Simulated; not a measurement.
# Cu4H2, PBE: a self-consistent calculation at fixed positions

Program: an electronic-structure code (development build), plane waves with its own PAW datasets. The cell is a known structure type with other elements put in, at an estimated volume. It was generated, and needn't be a real material.

## Input

Lengths are in Å, energies in eV and positions fractional. Keys for the starting density, mixing and convergence are left out.

```yaml
crystal:
  lattice:
    - [-4.045938, 0.0, 0.0]
    - [0.0, 0.0, 4.154775]
    - [0.0, 3.663285, 2.077387]
  atoms:
    - { symbol: Cu, position: [0.5, 0.83, 0.34] }
    - { symbol: Cu, position: [0.5, 0.17, 0.66] }
    - { symbol: Cu, position: [0.0, 0.39, 0.34] }
    - { symbol: Cu, position: [0.0, 0.73, 0.66] }
    - { symbol: H, position: [0.0, 0.06, 0.0] }
    - { symbol: H, position: [0.5, 0.5, 0.0] }
kpoints:
  mp_grid: { grid: [5, 5, 5], shift: [0.5, 0.0, 0.0] }
magnetization:
  spin_polarized: false
scf:
  occupations: { method: fermi_dirac, width: 0.0263 }
  lower_state_search: "off"
hamiltonian:
  pseudopotentials: { kind: paw }
  xc: pbe
basis:
  ecutwfc: 420
```

## Result

- Free energy: -26528.3774 eV per cell, -4421.3962 eV per atom (its zero depends on the PAW datasets)
- Energy extrapolated to zero smearing: -26528.3756 eV per cell
- Valence electrons: 78
- k-points at the start of the run: 27
- Spin: not polarised

Electrons near each atom are the smooth valence density's integral over a sphere (radii in Å: Cu 1.40, H 0.66). The spheres may overlap, only waves up to 11 Å⁻¹ are summed, and the values aren't ionic charges.

| Atom | Electrons |
|---|---|
| Cu 1 | 18.61 |
| Cu 2 | 18.61 |
| Cu 3 | 18.61 |
| Cu 4 | 18.61 |
| H 5 | 0.51 |
| H 6 | 0.51 |

Long-wave Fourier components of the smooth valence density, as its integral over the cell times exp(-iG·r), in electrons:

| h k l | d, Å | Re | Im |
|---|---|---|---|
| 0 0 1 | 3.663 | -32.4 | 0.00 |
| 0 1 0 | 3.614 | 1.01 | 5.29 |
| 0 1 1 | 3.614 | 1.01 | 5.29 |
| 1 1 0 | 2.695 | -24.5 | 4.68 |
| 1 1 1 | 2.695 | -24.5 | 4.68 |
| 1 -1 0 | 2.695 | -24.5 | -4.68 |
| 1 -1 -1 | 2.695 | -24.5 | -4.68 |
| 0 1 2 | 2.105 | -1.69 | -8.84 |
| 0 1 -1 | 2.105 | -1.69 | -8.84 |
| 0 2 1 | 2.077 | 41.1 | -16.3 |
| 2 0 0 | 2.023 | 46.6 | 0.00 |
| 1 1 2 | 1.868 | 42.0 | -8.01 |
| 1 1 -1 | 1.868 | 42.0 | -8.01 |
| 1 -1 1 | 1.868 | 42.0 | 8.01 |

This state isn't known to be the ground state.
